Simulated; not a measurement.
# Ag3Ca3As3, HSE06: a self-consistent calculation at fixed positions

Program: an electronic-structure code (development build), plane waves with its own PAW datasets. The cell matches entry 7209305 of the Crystallography Open Database, at 1.048 times its volume per atom.

## Input

Lengths are in Å, energies in eV and positions fractional. Keys for the starting density, mixing and convergence are left out.

```yaml
crystal:
  lattice:
    - [7.317922, 0.0, 0.0]
    - [-3.658961, 6.337509, 0.0]
    - [0.0, 0.0, 4.337524]
  atoms:
    - { symbol: Ag, position: [0.2492, 0.0, 0.0] }
    - { symbol: Ag, position: [0.7508, 0.7508, 0.0] }
    - { symbol: Ag, position: [0.0, 0.2492, 0.0] }
    - { symbol: Ca, position: [0.5854, 0.0, 0.5] }
    - { symbol: Ca, position: [0.4146, 0.4146, 0.5] }
    - { symbol: Ca, position: [0.0, 0.5854, 0.5] }
    - { symbol: As, position: [0.3333, 0.6667, 0.0] }
    - { symbol: As, position: [0.6667, 0.3333, 0.0] }
    - { symbol: As, position: [0.0, 0.0, 0.5] }
kpoints:
  mp_grid: { grid: [2, 2, 3], shift: [0, 0, 0] }
magnetization:
  spin_polarized: false
scf:
  occupations: { method: fermi_dirac }
hamiltonian:
  pseudopotentials: { kind: paw }
  xc: hse06
basis:
  ecutwfc: 420
```

## Result

The hybrid ran on the mesh above. Its free energy and density were then corrected to a 3×3×4 mesh, by adding the change that a PBE run showed between the two meshes.

- Free energy: -42813.8706 eV per cell, -4757.0967 eV per atom (its zero depends on the PAW datasets)
- Valence electrons: 132
- k-points at the start of the run: 6
- Spin: not polarised

Electrons near each atom are the smooth valence density's integral over a sphere (radii in Å: Ag 1.40, Ca 1.40, As 1.40). The spheres may overlap, only waves up to 11 Å⁻¹ are summed, and the values aren't ionic charges.

| Atom | Electrons |
|---|---|
| Ag 1 | 18.04 |
| Ag 2 | 18.05 |
| Ag 3 | 18.04 |
| Ca 4 | 8.40 |
| Ca 5 | 8.40 |
| Ca 6 | 8.40 |
| As 7 | 14.11 |
| As 8 | 14.11 |
| As 9 | 14.05 |

Long-wave Fourier components of the smooth valence density, as its integral over the cell times exp(-iG·r), in electrons:

| h k l | d, Å | Re | Im |
|---|---|---|---|
| 1 0 0 | 6.338 | 11.3 | 0.00 |
| 0 1 0 | 6.338 | 11.3 | 0.00 |
| 1 -1 0 | 6.338 | 11.3 | 0.00 |
| 0 0 1 | 4.338 | 37.2 | 0.00 |
| 1 1 0 | 3.659 | 11.9 | -16.2 |
| 2 -1 0 | 3.659 | 11.9 | 16.2 |
| 1 -2 0 | 3.659 | 11.9 | -16.2 |
| 1 0 1 | 3.579 | -3.60 | 0.00 |
| 1 0 -1 | 3.579 | -3.60 | 0.00 |
| 0 1 1 | 3.579 | -3.60 | 0.00 |
| 0 1 -1 | 3.579 | -3.60 | 0.00 |
| 1 -1 1 | 3.579 | -3.62 | 0.00 |
| 1 -1 -1 | 3.579 | -3.62 | 0.00 |
| 2 0 0 | 3.169 | -1.88 | 0.00 |

This state isn't known to be the ground state.
